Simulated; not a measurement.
# La2Pd2K2O6, PBE: a self-consistent calculation at fixed positions

Program: an electronic-structure code (development build), plane waves with its own PAW datasets. The cell is strained, with displaced atoms. It was generated, and needn't be a real material.

## Input

Lengths are in Å, energies in eV and positions fractional. Keys for the starting density, mixing and convergence are left out.

```yaml
crystal:
  lattice:
    - [0.086109, 4.108981, -0.008245]
    - [6.450351, -1.909428, 0.18819]
    - [1.745116, 0.058208, -7.155663]
  atoms:
    - { symbol: La, position: [0.655981, 0.30017, 0.916348] }
    - { symbol: La, position: [0.349665, 0.698187, 0.079499] }
    - { symbol: Pd, position: [0.010122, 0.013611, 0.222618] }
    - { symbol: Pd, position: [0.001012, 0.995419, 0.771723] }
    - { symbol: K, position: [0.363828, 0.722063, 0.568839] }
    - { symbol: K, position: [0.643649, 0.287988, 0.433298] }
    - { symbol: O, position: [0.819236, 0.663724, 0.862737] }
    - { symbol: O, position: [0.169742, 0.331971, 0.134063] }
    - { symbol: O, position: [0.490802, 0.990581, 0.799479] }
    - { symbol: O, position: [0.508122, 0.013163, 0.201707] }
    - { symbol: O, position: [0.140675, 0.302715, 0.713535] }
    - { symbol: O, position: [0.852602, 0.697571, 0.287093] }
kpoints:
  mp_grid: { grid: [5, 3, 3], shift: [0.0, 0.0, 0.0] }
magnetization:
  spin_polarized: false
scf:
  occupations: { method: fermi_dirac }
  lower_state_search: "off"
hamiltonian:
  pseudopotentials: { kind: paw }
  xc: pbe
basis:
  ecutwfc: 420
```

## Result

- Free energy: -32934.4513 eV per cell, -2744.5376 eV per atom (its zero depends on the PAW datasets)
- Energy extrapolated to zero smearing: -32934.4191 eV per cell
- Valence electrons: 112
- k-points at the start of the run: 23
- Spin: not polarised

Electrons near each atom are the smooth valence density's integral over a sphere (radii in Å: La 1.40, Pd 1.40, K 1.40, O 0.95). The spheres may overlap, only waves up to 11 Å⁻¹ are summed, and the values aren't ionic charges.

| Atom | Electrons |
|---|---|
| La 1 | 8.32 |
| La 2 | 8.28 |
| Pd 3 | 17.57 |
| Pd 4 | 17.58 |
| K 5 | 7.89 |
| K 6 | 7.88 |
| O 7 | 5.64 |
| O 8 | 5.65 |
| O 9 | 5.69 |
| O 10 | 5.68 |
| O 11 | 5.64 |
| O 12 | 5.61 |

Long-wave Fourier components of the smooth valence density, as its integral over the cell times exp(-iG·r), in electrons:

| h k l | d, Å | Re | Im |
|---|---|---|---|
| 0 0 1 | 7.202 | 14.7 | 0.45 |
| 0 1 0 | 6.348 | 25.6 | -1.04 |
| 0 1 1 | 5.349 | 5.57 | -0.21 |
| 0 1 -1 | 4.334 | 2.39 | -0.43 |
| 1 0 0 | 3.954 | 13.7 | -0.37 |
| 1 -1 0 | 3.861 | 13.6 | -0.02 |
| 0 0 2 | 3.601 | -29.9 | -0.75 |
| 1 0 1 | 3.575 | 4.28 | -0.36 |
| 1 -1 -1 | 3.488 | 5.40 | 0.47 |
| 0 1 2 | 3.458 | -28.5 | -0.39 |
| 1 0 -1 | 3.367 | 3.70 | -0.25 |
| 1 -1 1 | 3.323 | 3.34 | 0.15 |
| 0 2 0 | 3.174 | 4.24 | -1.15 |
| 0 2 1 | 3.158 | 3.53 | -0.89 |

This state isn't known to be the ground state.
